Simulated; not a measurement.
# Rb2Au6Y2Zn2, r2SCAN: a self-consistent calculation at fixed positions

Program: an electronic-structure code (development build), plane waves with its own PAW datasets. The cell is a known structure type with other elements put in, then strained and with its atoms displaced. It was generated, and needn't be a real material.

## Input

Lengths are in Å, energies in eV and positions fractional. Keys for the starting density, mixing and convergence are left out.

```yaml
crystal:
  lattice:
    - [3.849406, -0.005633, 0.125538]
    - [1.935461, -7.503547, 0.117923]
    - [-0.331311, 0.076227, -9.781975]
  atoms:
    - { symbol: Rb, position: [0.746587, 0.516936, 0.744149] }
    - { symbol: Rb, position: [0.28645, 0.459311, 0.249231] }
    - { symbol: Au, position: [0.401696, 0.234738, 0.942785] }
    - { symbol: Au, position: [0.62023, 0.765491, 0.440818] }
    - { symbol: Au, position: [0.629029, 0.771875, 0.052274] }
    - { symbol: Au, position: [0.34764, 0.255721, 0.565317] }
    - { symbol: "Y", position: [0.981365, 0.021868, 0.998653] }
    - { symbol: "Y", position: [0.03245, 0.993001, 0.500899] }
    - { symbol: Au, position: [0.029325, 0.896817, 0.755787] }
    - { symbol: Au, position: [0.924039, 0.106596, 0.244809] }
    - { symbol: Zn, position: [0.45395, 0.066867, 0.748656] }
    - { symbol: Zn, position: [0.576926, 0.917526, 0.247375] }
kpoints:
  mp_grid: { grid: [5, 3, 2], shift: [0.0, 0.0, 0.5] }
magnetization:
  spin_polarized: false
scf:
  occupations: { method: fermi_dirac }
  lower_state_search: "off"
hamiltonian:
  pseudopotentials: { kind: paw }
  xc: r2scan
basis:
  ecutwfc: 500
```

## Result

- Free energy: -99905.6532 eV per cell, -8325.4711 eV per atom (its zero depends on the PAW datasets)
- Energy extrapolated to zero smearing: -99905.5429 eV per cell
- Valence electrons: 178
- k-points at the start of the run: 15
- Spin: not polarised

Electrons near each atom are the smooth valence density's integral over a sphere (radii in Å: Rb 1.40, Au 1.40, Y 1.40, Zn 1.40). The spheres may overlap, only waves up to 11 Å⁻¹ are summed, and the values aren't ionic charges.

| Atom | Electrons |
|---|---|
| Rb 1 | 7.50 |
| Rb 2 | 7.49 |
| Au 3 | 18.16 |
| Au 4 | 18.11 |
| Au 5 | 18.09 |
| Au 6 | 18.01 |
| Y 7 | 9.47 |
| Y 8 | 9.25 |
| Au 9 | 18.23 |
| Au 10 | 18.25 |
| Zn 11 | 12.31 |
| Zn 12 | 12.43 |

Long-wave Fourier components of the smooth valence density, as its integral over the cell times exp(-iG·r), in electrons:

| h k l | d, Å | Re | Im |
|---|---|---|---|
| 0 0 1 | 9.765 | 1.69 | 1.31 |
| 0 1 0 | 7.500 | 56.6 | -1.48 |
| 0 1 -1 | 5.992 | -6.78 | -1.18 |
| 0 1 1 | 5.905 | 14.5 | -1.90 |
| 0 0 2 | 4.883 | -2.33 | -1.03 |
| 0 1 -2 | 4.120 | -8.61 | -0.39 |
| 0 1 2 | 4.064 | -15.1 | 2.06 |
| 0 2 0 | 3.750 | -13.7 | 5.99 |
| 1 1 0 | 3.725 | -22.1 | 4.93 |
| 1 0 0 | 3.721 | -18.7 | 5.23 |
| 1 1 -1 | 3.562 | 14.1 | 5.57 |
| 1 0 -1 | 3.549 | -20.9 | 4.13 |
| 0 2 -1 | 3.518 | 4.71 | -5.80 |
| 0 2 1 | 3.483 | -4.80 | -2.57 |

This state isn't known to be the ground state.
